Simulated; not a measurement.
# BaGd2CoO5, a composed functional: a self-consistent calculation at fixed positions

Program: an electronic-structure code (development build), plane waves with its own PAW datasets. The cell is a crystal's, with a point defect. It was generated, and needn't be a real material.

## Input

Lengths are in Å, energies in eV and positions fractional. Keys for the starting density, mixing and convergence are left out.

```yaml
crystal:
  lattice:
    - [-0.016104, 5.736998, -0.042886]
    - [3.699041, -0.01036, -0.075701]
    - [1.958131, 2.905839, -5.831805]
  atoms:
    - { symbol: Ba, position: [0.0215, 0.99639, 0.001974] }
    - { symbol: Gd, position: [0.677563, 0.21278, 0.602725] }
    - { symbol: Gd, position: [0.305635, 0.809604, 0.390531] }
    - { symbol: Co, position: [0.515981, 0.531043, 0.021142] }
    - { symbol: O, position: [0.497988, 0.012651, 0.996662] }
    - { symbol: O, position: [0.085783, 0.336742, 0.319525] }
    - { symbol: O, position: [0.597924, 0.316634, 0.30738] }
    - { symbol: O, position: [0.878839, 0.681333, 0.688611] }
    - { symbol: O, position: [0.429314, 0.654605, 0.710519] }
kpoints:
  mp_grid: { grid: [4, 5, 3], shift: [0.0, 0.0, 0.5] }
magnetization:
  spin_polarized: false
scf:
  occupations: { method: fermi_dirac }
  lower_state_search: "off"
hamiltonian:
  pseudopotentials: { kind: paw }
  xc:
    exchange: { pbe: { weight: 1.0, kappa: 0.675, mu: 0.2718 } }
    correlation: lda
basis:
  ecutwfc: 420
```

## Result

- Free energy: -33039.5448 eV per cell, -3671.0605 eV per atom (its zero depends on the PAW datasets)
- Energy extrapolated to zero smearing: -33039.2271 eV per cell
- Valence electrons: 93
- k-points at the start of the run: 31
- Spin: not polarised

Electrons near each atom are the smooth valence density's integral over a sphere (radii in Å: Ba 1.40, Gd 1.40, Co 1.39, O 0.95). The spheres may overlap, only waves up to 11 Å⁻¹ are summed, and the values aren't ionic charges.

| Atom | Electrons |
|---|---|
| Ba 1 | 7.40 |
| Gd 2 | 16.17 |
| Gd 3 | 16.02 |
| Co 4 | 17.25 |
| O 5 | 5.88 |
| O 6 | 5.70 |
| O 7 | 5.74 |
| O 8 | 5.68 |
| O 9 | 5.72 |

Long-wave Fourier components of the smooth valence density, as its integral over the cell times exp(-iG·r), in electrons:

| h k l | d, Å | Re | Im |
|---|---|---|---|
| 0 0 1 | 5.768 | -3.58 | -2.19 |
| 1 0 1 | 5.168 | -22.8 | -0.25 |
| 1 0 0 | 5.106 | -26.1 | 1.76 |
| 0 1 1 | 3.563 | -7.96 | 3.96 |
| 0 1 0 | 3.479 | -6.32 | 1.65 |
| 1 0 2 | 3.217 | 7.86 | 4.68 |
| 1 0 -1 | 3.172 | 5.73 | 0.13 |
| 1 -1 0 | 3.116 | -8.63 | -2.17 |
| 1 1 1 | 3.099 | -9.33 | -5.69 |
| 0 0 2 | 2.884 | 11.0 | -1.82 |
| 2 0 1 | 2.868 | 21.8 | -1.90 |
| 1 1 2 | 2.779 | 24.3 | -5.43 |
| 1 -1 -1 | 2.772 | 24.5 | 0.83 |
| 0 1 2 | 2.721 | -4.13 | 4.60 |

This state isn't known to be the ground state.
